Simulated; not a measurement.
# K3GaF6, RPBE with spin-orbit coupling: a self-consistent calculation at fixed positions

Program: an electronic-structure code (development build), plane waves with its own PAW datasets. The cell is strained, with displaced atoms. It was generated, and needn't be a real material.

## Input

Lengths are in Å, energies in eV and positions fractional. Keys for the starting density, mixing and convergence are left out.

```yaml
crystal:
  lattice:
    - [-8.7e-05, 4.387525, 4.392948]
    - [4.3931, 0.000697, 4.392164]
    - [4.392369, 4.386009, 0.001428]
  atoms:
    - { symbol: K, position: [0.258849, 0.239551, 0.234668] }
    - { symbol: K, position: [0.744709, 0.75788, 0.755759] }
    - { symbol: K, position: [0.987114, 0.005427, 0.999826] }
    - { symbol: Ga, position: [0.501432, 0.496538, 0.499576] }
    - { symbol: F, position: [0.711432, 0.27488, 0.298651] }
    - { symbol: F, position: [0.297721, 0.696249, 0.292699] }
    - { symbol: F, position: [0.304363, 0.702117, 0.701196] }
    - { symbol: F, position: [0.70491, 0.288209, 0.728657] }
    - { symbol: F, position: [0.294109, 0.296658, 0.711114] }
    - { symbol: F, position: [0.704784, 0.715761, 0.279437] }
kpoints:
  mp_grid: { grid: [4, 4, 4], shift: [0.0, 0.0, 0.0] }
magnetization:
  noncollinear: true
  spin_orbit: true
scf:
  occupations: { method: gaussian, width: 0.0597 }
hamiltonian:
  pseudopotentials: { kind: paw_fr }
  xc: rpbe
basis:
  ecutwfc: 420
```

## Result

- Free energy: -13287.9010 eV per cell, -1328.7901 eV per atom (its zero depends on the PAW datasets)
- Energy extrapolated to zero smearing: -13287.9010 eV per cell
- Valence electrons: 82
- k-points at the start of the run: 36
- Spin: spinor wavefunctions, with every site's spin moment under 0.01 μB

Electrons near each atom are the smooth valence density's integral over a sphere (radii in Å: K 1.40, Ga 1.40, F 0.96). The spheres may overlap, only waves up to 11 Å⁻¹ are summed, and the values aren't ionic charges.

| Atom | Electrons |
|---|---|
| K 1 | 7.78 |
| K 2 | 7.78 |
| K 3 | 7.93 |
| Ga 4 | 14.22 |
| F 5 | 6.76 |
| F 6 | 6.78 |
| F 7 | 6.79 |
| F 8 | 6.75 |
| F 9 | 6.79 |
| F 10 | 6.76 |

Long-wave Fourier components of the smooth valence density, as its integral over the cell times exp(-iG·r), in electrons:

| h k l | d, Å | Re | Im |
|---|---|---|---|
| 1 0 0 | 5.071 | -15.7 | 0.88 |
| 1 1 1 | 5.070 | -14.9 | 0.17 |
| 0 1 0 | 5.069 | -13.1 | -0.74 |
| 0 0 1 | 5.068 | -12.3 | 0.10 |
| 0 1 1 | 4.393 | 18.6 | -1.61 |
| 1 1 0 | 4.392 | 18.5 | 1.68 |
| 1 0 1 | 4.386 | 18.2 | 0.87 |
| 1 2 1 | 3.106 | 16.4 | 0.49 |
| 1 0 -1 | 3.106 | 16.6 | 1.28 |
| 2 1 1 | 3.104 | 16.7 | 0.96 |
| 1 -1 0 | 3.104 | 16.7 | 2.34 |
| 1 1 2 | 3.104 | 15.8 | 2.03 |
| 0 1 -1 | 3.103 | 16.0 | 0.11 |
| 1 -1 -1 | 2.649 | -1.14 | -0.29 |

This state isn't known to be the ground state.
